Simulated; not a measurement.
# ErN, r2SCAN: a self-consistent calculation at fixed positions

Program: an electronic-structure code (development build), plane waves with its own PAW datasets. The cell is strained, with displaced atoms. It was generated, and needn't be a real material.

## Input

Lengths are in Å, energies in eV and positions fractional. Keys for the starting density, mixing and convergence are left out.

```yaml
crystal:
  lattice:
    - [-0.006446, 2.37424, 2.35609]
    - [2.345681, 0.024734, 2.32491]
    - [2.348996, 2.346374, 0.021419]
  atoms:
    - { symbol: Er, position: [0.002381, 0.006469, 0.007042] }
    - { symbol: "N", position: [0.511583, 0.498853, 0.504181] }
kpoints:
  mp_grid: { grid: [7, 7, 7], shift: [0.5, 0.0, 0.5] }
magnetization:
  spin_polarized: false
scf:
  occupations: { method: gaussian, width: 0.0223 }
  lower_state_search: standard
hamiltonian:
  pseudopotentials: { kind: paw }
  xc: r2scan
basis:
  ecutwfc: 500
```

## Result

- Free energy: -12484.3832 eV per cell, -6242.1916 eV per atom (its zero depends on the PAW datasets)
- Energy extrapolated to zero smearing: -12484.3811 eV per cell
- Valence electrons: 27
- k-points at the start of the run: 172
- Spin: not polarised

Electrons near each atom are the smooth valence density's integral over a sphere (radii in Å: Er 1.40, N 1.02). The spheres may overlap, only waves up to 11 Å⁻¹ are summed, and the values aren't ionic charges.

| Atom | Electrons |
|---|---|
| Er 1 | 20.30 |
| N 2 | 4.95 |

Long-wave Fourier components of the smooth valence density, as the integral over the cell of the density times exp(-iG·r), in electrons:

| h k l | d, Å | Re | Im |
|---|---|---|---|
| 1 0 0 | 2.730 | 10.4 | 0.03 |
| 1 1 1 | 2.720 | 10.3 | -1.05 |
| 0 0 1 | 2.687 | 10.2 | -0.51 |
| 0 1 0 | 2.682 | 10.2 | -0.57 |
| 0 1 1 | 2.350 | 14.7 | -1.07 |
| 1 0 1 | 2.348 | 14.7 | -0.98 |
| 1 1 0 | 2.329 | 14.6 | -0.84 |
| 2 1 1 | 1.672 | 9.25 | -1.14 |
| 1 -1 0 | 1.662 | 9.21 | 0.09 |
| 1 1 2 | 1.660 | 9.10 | -1.28 |
| 1 0 -1 | 1.658 | 9.17 | 0.17 |
| 1 2 1 | 1.651 | 9.02 | -1.20 |
| 0 1 -1 | 1.635 | 8.95 | 0.07 |
| 2 0 1 | 1.425 | 5.16 | -0.30 |

This state isn't known to be the ground state. Spin polarisation was switched off, and a magnetic state may lie much lower.
